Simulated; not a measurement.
# La6B2P4, r2SCAN: a self-consistent calculation at fixed positions

Program: an electronic-structure code (development build), plane waves with its own PAW datasets. The cell is disordered. It was generated, and needn't be a real material.

## Input

Lengths are in Å, energies in eV and positions fractional. Keys for the starting density, mixing and convergence are left out.

```yaml
crystal:
  lattice:
    - [6.772574, -0.547358, -0.127686]
    - [0.653747, 6.51789, -0.519255]
    - [0.211538, 0.325795, 7.090732]
  atoms:
    - { symbol: La, position: [0.950022, 0.176067, 0.645774] }
    - { symbol: La, position: [0.409445, 0.995019, 0.485385] }
    - { symbol: La, position: [0.77239, 0.605492, 0.886739] }
    - { symbol: La, position: [0.857461, 0.702321, 0.416742] }
    - { symbol: B, position: [0.637709, 0.981622, 0.801025] }
    - { symbol: B, position: [0.706056, 0.924184, 0.129819] }
    - { symbol: La, position: [0.969018, 0.231425, 0.164213] }
    - { symbol: La, position: [0.462323, 0.246425, 0.060492] }
    - { symbol: P, position: [0.219075, 0.926681, 0.857472] }
    - { symbol: P, position: [0.19742, 0.557419, 0.918431] }
    - { symbol: P, position: [0.343803, 0.786486, 0.12703] }
    - { symbol: P, position: [0.450125, 0.474658, 0.570765] }
kpoints:
  mp_grid: { grid: [3, 3, 3], shift: [0.0, 0.0, 0.0] }
magnetization:
  spin_polarized: false
scf:
  occupations: { method: fermi_dirac }
  lower_state_search: "off"
hamiltonian:
  pseudopotentials: { kind: paw }
  xc: r2scan
basis:
  ecutwfc: 500
```

## Result

- Free energy: -40938.2442 eV per cell, -3411.5203 eV per atom (its zero depends on the PAW datasets)
- Energy extrapolated to zero smearing: -40938.0697 eV per cell
- Valence electrons: 92
- k-points at the start of the run: 14
- Spin: not polarised

Electrons near each atom are the smooth valence density's integral over a sphere (radii in Å: La 1.40, B 1.15, P 1.39). The spheres may overlap, only waves up to 11 Å⁻¹ are summed, and the values aren't ionic charges.

| Atom | Electrons |
|---|---|
| La 1 | 8.30 |
| La 2 | 8.24 |
| La 3 | 8.32 |
| La 4 | 8.22 |
| B 5 | 2.40 |
| B 6 | 2.46 |
| La 7 | 8.30 |
| La 8 | 8.31 |
| P 9 | 4.55 |
| P 10 | 4.53 |
| P 11 | 4.51 |
| P 12 | 4.14 |

Long-wave Fourier components of the smooth valence density, as its integral over the cell times exp(-iG·r), in electrons:

| h k l | d, Å | Re | Im |
|---|---|---|---|
| 0 0 1 | 7.098 | 5.66 | 1.46 |
| 1 0 0 | 6.794 | 1.12 | 5.06 |
| 0 1 0 | 6.567 | 5.99 | -3.07 |
| 1 0 1 | 4.928 | -2.50 | -0.64 |
| 0 1 -1 | 4.895 | -4.38 | -1.53 |
| 1 0 -1 | 4.889 | -1.01 | -2.55 |
| 1 1 0 | 4.772 | -7.72 | -8.10 |
| 0 1 1 | 4.748 | -7.58 | -5.52 |
| 1 -1 0 | 4.673 | -0.06 | -3.16 |
| 1 1 -1 | 3.991 | -0.20 | -0.13 |
| 1 -1 1 | 3.953 | -1.45 | 1.35 |
| 1 1 1 | 3.930 | 3.96 | 6.47 |
| 1 -1 -1 | 3.855 | -2.02 | -1.81 |
| 0 0 2 | 3.549 | 8.90 | -3.20 |

This state isn't known to be the ground state.
